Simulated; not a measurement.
# YbSe, PBE: a self-consistent calculation at fixed positions

Program: an electronic-structure code (development build), plane waves with its own PAW datasets. The cell is a known structure type with other elements put in, then strained and with its atoms displaced. It was generated, and needn't be a real material.

## Input

Lengths are in Å, energies in eV and positions fractional. Keys for the starting density, mixing and convergence are left out.

```yaml
crystal:
  lattice:
    - [-6.4e-05, 2.820314, 2.820602]
    - [2.819154, -0.002529, 2.823068]
    - [2.818293, 2.821918, -0.001668]
  atoms:
    - { symbol: Yb, position: [0.984441, 0.014547, 0.009471] }
    - { symbol: Se, position: [0.49486, 0.52036, 0.502407] }
kpoints:
  mp_grid: { grid: [6, 6, 6], shift: [0.0, 0.5, 0.5] }
magnetization:
  spin_polarized: false
scf:
  occupations: { method: fermi_dirac }
  lower_state_search: "off"
hamiltonian:
  pseudopotentials: { kind: paw }
  xc: pbe
basis:
  ecutwfc: 420
```

## Result

- Free energy: -19267.8720 eV per cell, -9633.9360 eV per atom (its zero depends on the PAW datasets)
- Energy extrapolated to zero smearing: -19267.8416 eV per cell
- Valence electrons: 40
- k-points at the start of the run: 108
- Spin: not polarised

Electrons near each atom are the smooth valence density's integral over a sphere (radii in Å: Yb 1.40, Se 1.40). The spheres may overlap, only waves up to 11 Å⁻¹ are summed, and the values aren't ionic charges.

| Atom | Electrons |
|---|---|
| Yb 1 | 22.17 |
| Se 2 | 15.24 |

Long-wave Fourier components of the smooth valence density, as its integral over the cell times exp(-iG·r), in electrons:

| h k l | d, Å | Re | Im |
|---|---|---|---|
| 0 1 0 | 3.260 | 5.75 | -0.10 |
| 0 0 1 | 3.259 | 5.70 | -0.85 |
| 1 0 0 | 3.256 | 5.65 | 1.32 |
| 1 1 1 | 3.256 | 5.78 | 0.36 |
| 1 1 0 | 2.823 | 26.3 | -0.90 |
| 1 0 1 | 2.822 | 26.3 | 0.79 |
| 0 1 1 | 2.819 | 26.0 | -3.88 |
| 0 1 -1 | 1.997 | 19.6 | -1.25 |
| 1 2 1 | 1.995 | 19.3 | -3.54 |
| 1 -1 0 | 1.995 | 19.3 | 3.47 |
| 2 1 1 | 1.994 | 19.6 | -0.08 |
| 1 0 -1 | 1.994 | 19.5 | 2.23 |
| 1 1 2 | 1.994 | 19.5 | -2.31 |
| 1 2 0 | 1.703 | 3.42 | 0.61 |

This state isn't known to be the ground state.
